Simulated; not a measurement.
# SnNb, RPBE: a self-consistent calculation at fixed positions

Program: an electronic-structure code (development build), plane waves with its own PAW datasets. The system is an isolated atom, molecule or cluster in a periodic box.

## Input

Lengths are in Å, energies in eV and positions fractional. Keys for the starting density, mixing and convergence are left out.

```yaml
crystal:
  lattice:
    - [12.034509, 0.0, 0.0]
    - [0.0, 11.310174, 0.0]
    - [0.0, 0.0, 11.6748]
  atoms:
    - { symbol: Sn, position: [0.863918, 0.41537, 0.737576] }
    - { symbol: Nb, position: [0.825659, 0.240622, 0.889809] }
kpoints:
  mp_grid: { grid: [1, 1, 1], shift: [0.0, 0.0, 0.0] }
magnetization:
  spin_polarized: false
scf:
  occupations: { method: fermi_dirac, width: 0.097 }
  lower_state_search: "off"
hamiltonian:
  pseudopotentials: { kind: paw }
  xc: rpbe
basis:
  ecutwfc: 420
```

## Result

- Free energy: -10584.0990 eV per cell, -5292.0495 eV per atom (its zero depends on the PAW datasets)
- Energy extrapolated to zero smearing: -10583.9301 eV per cell
- Valence electrons: 27
- k-points at the start of the run: 1
- Spin: not polarised

Electrons near each atom are the smooth valence density's integral over a sphere (radii in Å: Sn 1.40, Nb 1.40). The spheres may overlap, only waves up to 11 Å⁻¹ are summed, and the values aren't ionic charges.

| Atom | Electrons |
|---|---|
| Sn 1 | 12.11 |
| Nb 2 | 11.03 |

Long-wave Fourier components of the smooth valence density, as its integral over the cell times exp(-iG·r), in electrons:

| h k l | d, Å | Re | Im |
|---|---|---|---|
| 1 0 0 | 12.034 | 14.5 | 21.1 |
| 0 0 1 | 11.675 | 8.31 | 21.3 |
| 0 1 0 | 11.310 | -10.9 | -18.9 |
| 1 0 1 | 8.380 | -12.9 | 19.1 |
| 1 0 -1 | 8.380 | 19.8 | -4.70 |
| 1 1 0 | 8.242 | 8.22 | -17.4 |
| 1 -1 0 | 8.242 | -22.2 | 1.79 |
| 0 1 1 | 8.123 | 15.3 | -19.0 |
| 0 1 -1 | 8.123 | -12.6 | 2.36 |
| 1 1 1 | 6.733 | 23.0 | 1.70 |
| 1 1 -1 | 6.733 | -7.18 | -6.75 |
| 1 -1 1 | 6.733 | -6.07 | -13.2 |
| 1 -1 -1 | 6.733 | -6.74 | 22.4 |
| 2 0 0 | 6.017 | -7.88 | 20.6 |

This state isn't known to be the ground state.
